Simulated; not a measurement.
# Cs4Pd2C4, PBE: a self-consistent calculation at fixed positions

Program: an electronic-structure code (development build), plane waves with its own PAW datasets. The cell is a slab in vacuum. It was generated, and needn't be a real material.

## Input

Lengths are in Å, energies in eV and positions fractional. Keys for the starting density, mixing and convergence are left out.

```yaml
crystal:
  lattice:
    - [5.320505, 0.0, 0.0]
    - [0.05214, -5.831645, 0.0]
    - [0.0, 0.0, 17.355464]
  atoms:
    - { symbol: Cs, position: [0.284415, 0.415296, 0.03815] }
    - { symbol: Cs, position: [0.290511, 0.915551, 0.329535] }
    - { symbol: Cs, position: [0.734279, 0.91821, 0.143457] }
    - { symbol: Cs, position: [0.725832, 0.443002, 0.421191] }
    - { symbol: Pd, position: [0.995265, 0.4345, 0.239214] }
    - { symbol: Pd, position: [0.005986, 0.929635, 0.522634] }
    - { symbol: C, position: [0.348952, 0.431259, 0.233014] }
    - { symbol: C, position: [0.395129, 0.936868, 0.516209] }
    - { symbol: C, position: [0.635739, 0.435152, 0.230816] }
    - { symbol: C, position: [0.644767, 0.925619, 0.517822] }
kpoints:
  mp_grid: { grid: [4, 3, 1], shift: [0.0, 0.5, 0.0] }
magnetization:
  spin_polarized: false
scf:
  occupations: { method: fermi_dirac, width: 0.0508 }
  lower_state_search: "off"
hamiltonian:
  pseudopotentials: { kind: paw }
  xc: pbe
basis:
  ecutwfc: 420
```

## Result

- Free energy: -37627.9731 eV per cell, -3762.7973 eV per atom (its zero depends on the PAW datasets)
- Energy extrapolated to zero smearing: -37627.9467 eV per cell
- Valence electrons: 88
- k-points at the start of the run: 7
- Spin: not polarised

Electrons near each atom are the smooth valence density's integral over a sphere (radii in Å: Cs 1.40, Pd 1.40, C 1.06). The spheres may overlap, only waves up to 11 Å⁻¹ are summed, and the values aren't ionic charges.

| Atom | Electrons |
|---|---|
| Cs 1 | 6.67 |
| Cs 2 | 6.69 |
| Cs 3 | 6.69 |
| Cs 4 | 6.69 |
| Pd 5 | 17.74 |
| Pd 6 | 17.41 |
| C 7 | 3.83 |
| C 8 | 4.01 |
| C 9 | 3.80 |
| C 10 | 4.12 |

Long-wave Fourier components of the smooth valence density, as its integral over the cell times exp(-iG·r), in electrons:

| h k l | d, Å | Re | Im |
|---|---|---|---|
| 0 0 1 | 17.355 | -21.5 | -42.6 |
| 0 0 2 | 8.678 | 4.41 | -8.78 |
| 0 1 0 | 5.832 | -0.67 | 1.43 |
| 0 0 3 | 5.785 | -22.0 | 18.3 |
| 0 1 1 | 5.528 | -28.4 | 7.59 |
| 0 1 -1 | 5.528 | -14.2 | -29.7 |
| 1 0 0 | 5.320 | 17.7 | 0.55 |
| 1 0 1 | 5.087 | -8.79 | -11.3 |
| 1 0 -1 | 5.087 | -11.2 | 2.78 |
| 0 1 2 | 4.840 | 29.3 | 7.25 |
| 0 1 -2 | 4.840 | 26.3 | 16.4 |
| 1 0 2 | 4.536 | 1.20 | -5.33 |
| 1 0 -2 | 4.536 | -4.30 | 4.65 |
| 0 0 4 | 4.339 | 31.7 | -5.36 |

This state isn't known to be the ground state.
